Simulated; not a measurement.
# Cr2O6Si2, BLYP: a self-consistent calculation at fixed positions

Program: an electronic-structure code (development build), plane waves with its own PAW datasets. The cell is a slab in vacuum. It was generated, and needn't be a real material.

## Input

Lengths are in Å, energies in eV and positions fractional. Keys for the starting density, mixing and convergence are left out.

```yaml
crystal:
  lattice:
    - [5.826642, 0.0, 0.0]
    - [-2.071352, 4.447858, 0.0]
    - [0.0, 0.0, 11.255889]
  atoms:
    - { symbol: Cr, position: [0.97512, 0.060707, 0.054284], spin: 3.0 }
    - { symbol: Cr, position: [0.373824, 0.77012, 0.244917], spin: 3.0 }
    - { symbol: O, position: [0.658193, 0.103244, 0.139696] }
    - { symbol: O, position: [0.727338, 0.591167, 0.035402] }
    - { symbol: O, position: [0.585644, 0.526964, 0.256963] }
    - { symbol: O, position: [0.056675, 0.402597, 0.326373] }
    - { symbol: O, position: [0.204535, 0.522382, 0.074905] }
    - { symbol: O, position: [0.121471, 0.996575, 0.216027] }
    - { symbol: Si, position: [0.659942, 0.3998, 0.144838] }
    - { symbol: Si, position: [0.062971, 0.107615, 0.329363] }
kpoints:
  mp_grid: { grid: [4, 4, 1], shift: [0.5, 0.5, 0.0] }
magnetization:
  spin_polarized: true
scf:
  occupations: { method: gaussian, width: 0.0185 }
hamiltonian:
  pseudopotentials: { kind: paw }
  xc: blyp
basis:
  ecutwfc: 420
```

## Result

- Free energy: -11462.3374 eV per cell, -1146.2337 eV per atom (its zero depends on the PAW datasets)
- Energy extrapolated to zero smearing: -11462.3374 eV per cell
- Valence electrons: 72
- k-points at the start of the run: 8
- Spin: collinear
- Total spin moment of the cell: about 6.0 μB

Electrons near each atom are the smooth valence density's integral over a sphere (radii in Å: Cr 1.40, O 0.95, Si 1.40). The spheres may overlap, only waves up to 11 Å⁻¹ are summed, and the values aren't ionic charges. The spin moments are the program's own, from other spheres that don't overlap.

| Atom | Electrons | Spin moment, μB |
|---|---|---|
| Cr 1 | 12.93 | 2.92 |
| Cr 2 | 12.98 | 2.74 |
| O 3 | 5.95 | 0.00 |
| O 4 | 5.86 | 0.00 |
| O 5 | 5.84 | -0.01 |
| O 6 | 5.87 | -0.05 |
| O 7 | 5.42 | -0.40 |
| O 8 | 5.92 | -0.05 |
| Si 9 | 8.00 | 0.00 |
| Si 10 | 6.55 | -0.03 |

Long-wave Fourier components of the smooth valence density, as its integral over the cell times exp(-iG·r), in electrons:

| h k l | d, Å | Re | Im |
|---|---|---|---|
| 0 0 1 | 11.256 | 26.6 | -49.3 |
| 0 0 2 | 5.628 | -11.1 | -18.4 |
| 1 0 0 | 5.282 | 6.59 | -3.53 |
| 1 0 1 | 4.782 | -1.20 | 7.78 |
| 1 0 -1 | 4.782 | 13.0 | 5.18 |
| 1 -1 0 | 4.452 | 4.62 | 12.3 |
| 0 1 0 | 4.448 | 1.50 | 3.02 |
| 1 -1 1 | 4.140 | 16.2 | 5.09 |
| 1 -1 -1 | 4.140 | -0.71 | 0.95 |
| 0 1 1 | 4.137 | 9.29 | -1.46 |
| 0 1 -1 | 4.137 | 0.48 | 0.22 |
| 1 0 2 | 3.851 | 18.5 | 11.3 |
| 1 0 -2 | 3.851 | 9.24 | 11.4 |
| 0 0 3 | 3.752 | 7.63 | -0.02 |

This state isn't known to be the ground state.
